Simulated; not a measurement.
# Te2La2, r2SCAN: a self-consistent calculation at fixed positions

Program: an electronic-structure code (development build), plane waves with its own PAW datasets. The cell is a known structure type with other elements put in, at an estimated volume. It was generated, and needn't be a real material.

## Input

Lengths are in Å, energies in eV and positions fractional. Keys for the starting density, mixing and convergence are left out.

```yaml
crystal:
  lattice:
    - [3.757564, 0.0, 0.0]
    - [-1.878782, 3.254149, 0.0]
    - [0.0, 0.0, 9.287759]
  atoms:
    - { symbol: Te, position: [0.3333, 0.6667, 0.25] }
    - { symbol: Te, position: [0.6666, 0.3333, 0.75] }
    - { symbol: La, position: [0.0, 0.0, 0.0] }
    - { symbol: La, position: [0.0, 0.0, 0.5] }
kpoints:
  mp_grid: { grid: [6, 6, 2], shift: [0.0, 0.0, 0.0] }
magnetization:
  spin_polarized: false
scf:
  occupations: { method: fermi_dirac, width: 0.0661 }
  lower_state_search: "off"
hamiltonian:
  pseudopotentials: { kind: paw }
  xc: r2scan
basis:
  ecutwfc: 500
```

## Result

- Free energy: -26524.2593 eV per cell, -6631.0648 eV per atom (its zero depends on the PAW datasets)
- Energy extrapolated to zero smearing: -26524.2249 eV per cell
- Valence electrons: 54
- k-points at the start of the run: 26
- Spin: not polarised

Electrons near each atom are the smooth valence density's integral over a sphere (radii in Å: Te 1.40, La 1.40). The spheres may overlap, only waves up to 11 Å⁻¹ are summed, and the values aren't ionic charges.

| Atom | Electrons |
|---|---|
| Te 1 | 14.34 |
| Te 2 | 14.34 |
| La 3 | 8.31 |
| La 4 | 8.31 |

Long-wave Fourier components of the smooth valence density, as the integral over the cell of the density times exp(-iG·r), in electrons:

| h k l | d, Å | Re | Im |
|---|---|---|---|
| 0 0 2 | 4.644 | -11.6 | 0.00 |
| 0 1 0 | 3.254 | -0.98 | 0.00 |
| 1 0 0 | 3.254 | -0.99 | 0.00 |
| 1 -1 0 | 3.254 | -0.99 | 0.00 |
| 0 1 1 | 3.071 | 16.7 | 0.00 |
| 0 1 -1 | 3.071 | -16.7 | 0.00 |
| 1 0 1 | 3.071 | -16.7 | -0.01 |
| 1 0 -1 | 3.071 | 16.7 | 0.01 |
| 1 -1 1 | 3.071 | 16.7 | 0.01 |
| 1 -1 -1 | 3.071 | -16.7 | -0.01 |
| 0 1 2 | 2.665 | 14.8 | 0.00 |
| 0 1 -2 | 2.665 | 14.8 | 0.00 |
| 1 0 2 | 2.665 | 14.8 | 0.00 |
| 1 0 -2 | 2.665 | 14.8 | 0.00 |

This state isn't known to be the ground state.
